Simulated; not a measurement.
# Ba2CoO6W, PBE +U: a self-consistent calculation at fixed positions

Program: an electronic-structure code (development build), plane waves with its own PAW datasets. The cell is strained, with displaced atoms. It was generated, and needn't be a real material.

## Input

Lengths are in Å, energies in eV and positions fractional. Keys for the starting density, mixing and convergence are left out.

```yaml
crystal:
  lattice:
    - [0.166554, 3.974254, 3.933077]
    - [4.243883, -0.006507, 4.106138]
    - [4.223863, 4.127295, 0.013513]
  atoms:
    - { symbol: Ba, position: [0.21165, 0.283188, 0.241683] }
    - { symbol: Ba, position: [0.713116, 0.762764, 0.792917] }
    - { symbol: Co, position: [0.018354, 0.995927, 0.005513] }
    - { symbol: O, position: [0.728011, 0.295443, 0.232977] }
    - { symbol: O, position: [0.250843, 0.732731, 0.267316] }
    - { symbol: O, position: [0.26516, 0.730755, 0.753763] }
    - { symbol: O, position: [0.734717, 0.250577, 0.754195] }
    - { symbol: O, position: [0.252657, 0.256194, 0.772582] }
    - { symbol: O, position: [0.740494, 0.733004, 0.24492] }
    - { symbol: W, position: [0.503638, 0.532109, 0.457789] }
kpoints:
  mp_grid: { grid: [4, 4, 4], shift: [0.5, 0.5, 0.5] }
magnetization:
  spin_polarized: true
scf:
  occupations: { method: fermi_dirac }
hamiltonian:
  pseudopotentials: { kind: paw }
  xc: pbe
  hubbard:
    projectors: all-electron-ortho-atomic
    sites: [{ species: W, l: d, u_eff: 1.16 }, { species: O, l: p, u_eff: 0.0 }]
    v: [{ species: [W, O], l: [d, p], v: 1.25, r_cut: 2.106 }]
basis:
  ecutwfc: 420
```

## Result

- Free energy: -30821.4970 eV per cell, -3082.1497 eV per atom (its zero depends on the PAW datasets)
- Energy extrapolated to zero smearing: -30821.4362 eV per cell
- Valence electrons: 87
- k-points at the start of the run: 32
- Spin: collinear
- Total spin moment of the cell: about 3.0 μB

Electrons near each atom are the smooth valence density's integral over a sphere (radii in Å: Ba 1.40, Co 1.39, O 0.95, W 1.40). The spheres may overlap, only waves up to 11 Å⁻¹ are summed, and the values aren't ionic charges. The spin moments are the program's own, from other spheres that don't overlap.

| Atom | Electrons | Spin moment, μB |
|---|---|---|
| Ba 1 | 7.43 | 0.00 |
| Ba 2 | 7.47 | 0.00 |
| Co 3 | 16.50 | 2.40 |
| O 4 | 5.73 | 0.04 |
| O 5 | 5.83 | 0.04 |
| O 6 | 5.66 | 0.06 |
| O 7 | 5.63 | 0.10 |
| O 8 | 5.67 | 0.14 |
| O 9 | 5.85 | 0.03 |
| W 10 | 13.60 | 0.01 |

Long-wave Fourier components of the smooth valence density, as its integral over the cell times exp(-iG·r), in electrons:

| h k l | d, Å | Re | Im |
|---|---|---|---|
| 0 1 0 | 4.778 | 0.24 | 2.45 |
| 1 1 1 | 4.762 | 0.29 | -2.18 |
| 0 0 1 | 4.745 | 8.02 | -3.06 |
| 1 0 0 | 4.511 | 2.29 | -1.51 |
| 0 1 1 | 4.145 | 23.4 | 3.28 |
| 1 0 1 | 4.050 | 22.6 | -0.68 |
| 1 1 0 | 4.007 | 22.8 | -4.51 |
| 1 1 2 | 2.952 | 16.0 | -0.97 |
| 1 2 1 | 2.951 | 17.5 | -2.12 |
| 0 1 -1 | 2.908 | 15.6 | -5.55 |
| 1 -1 0 | 2.844 | 16.2 | 0.90 |
| 1 0 -1 | 2.816 | 15.3 | -0.41 |
| 2 1 1 | 2.792 | 15.7 | -2.28 |
| 1 2 2 | 2.536 | 4.73 | -2.44 |

This state isn't known to be the ground state.
